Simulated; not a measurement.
# Ni2Ag2O4, r2SCAN: a self-consistent calculation at fixed positions

Program: an electronic-structure code (development build), plane waves with its own PAW datasets. The cell matches entry 1509486 of the Crystallography Open Database, at 1.043 times its volume per atom.

## Input

Lengths are in Å, energies in eV and positions fractional. Keys for the starting density, mixing and convergence are left out.

```yaml
crystal:
  lattice:
    - [1.49040327, -0.86047842, 12.42086564]
    - [-1.49040327, 0.86048856, 6.21043282]
    - [1.49040327, 2.58145554, 0.0]
  atoms:
    - { symbol: Ni, position: [0.0, 0.5, 0.5] }
    - { symbol: Ni, position: [0.5, 0.5, 0.0] }
    - { symbol: Ag, position: [0.0, 0.0, 0.0] }
    - { symbol: Ag, position: [0.5, 0.0, 0.5] }
    - { symbol: O, position: [0.1155, 0.1155, 0.0] }
    - { symbol: O, position: [0.6155, 0.1155, 0.5] }
    - { symbol: O, position: [0.3845, 0.8845, 0.5] }
    - { symbol: O, position: [0.8845, 0.8845, 0.0] }
kpoints:
  mp_grid: { grid: [4, 7, 6], shift: [0.0, 0.0, 0.0] }
magnetization:
  spin_polarized: true
scf:
  occupations: { method: fermi_dirac }
hamiltonian:
  pseudopotentials: { kind: paw }
  xc: r2scan
basis:
  ecutwfc: 500
```

## Result

- Free energy: -29168.7351 eV per cell, -3646.0919 eV per atom (its zero depends on the PAW datasets)
- Energy extrapolated to zero smearing: -29168.6804 eV per cell
- Valence electrons: 98
- k-points at the start of the run: 60
- Spin: collinear
- Total spin moment of the cell: about 2.0 μB

Electrons near each atom are the smooth valence density's integral over a sphere (radii in Å: Ni 1.38, Ag 1.40, O 0.95). The spheres may overlap, only waves up to 11 Å⁻¹ are summed, and the values aren't ionic charges. The spin moments are the program's own, from other spheres that don't overlap.

| Atom | Electrons | Spin moment, μB |
|---|---|---|
| Ni 1 | 18.24 | 0.98 |
| Ni 2 | 18.24 | 0.98 |
| Ag 3 | 18.04 | -0.02 |
| Ag 4 | 18.04 | -0.02 |
| O 5 | 5.65 | -0.01 |
| O 6 | 5.65 | -0.01 |
| O 7 | 5.65 | -0.01 |
| O 8 | 5.65 | -0.01 |

Long-wave Fourier components of the smooth valence density, as its integral over the cell times exp(-iG·r), in electrons:

| h k l | d, Å | Re | Im |
|---|---|---|---|
| 2 1 0 | 6.210 | -11.9 | 0.00 |
| 4 2 0 | 3.105 | 46.8 | 0.00 |
| 1 0 1 | 2.557 | 9.16 | 0.00 |
| 1 0 -1 | 2.557 | 9.16 | 0.00 |
| 0 1 0 | 2.557 | 9.16 | 0.00 |
| 1 1 -1 | 2.488 | 47.7 | 0.00 |
| 1 1 1 | 2.488 | 47.7 | 0.00 |
| 2 0 0 | 2.488 | 47.7 | 0.00 |
| 2 2 0 | 2.258 | 28.9 | 0.00 |
| 3 1 1 | 2.258 | 28.9 | 0.00 |
| 3 1 -1 | 2.258 | 28.9 | 0.00 |
| 3 2 -1 | 2.122 | -15.1 | 0.00 |
| 3 2 1 | 2.122 | -15.1 | 0.00 |
| 4 1 0 | 2.122 | -15.1 | 0.00 |

This state isn't known to be the ground state.
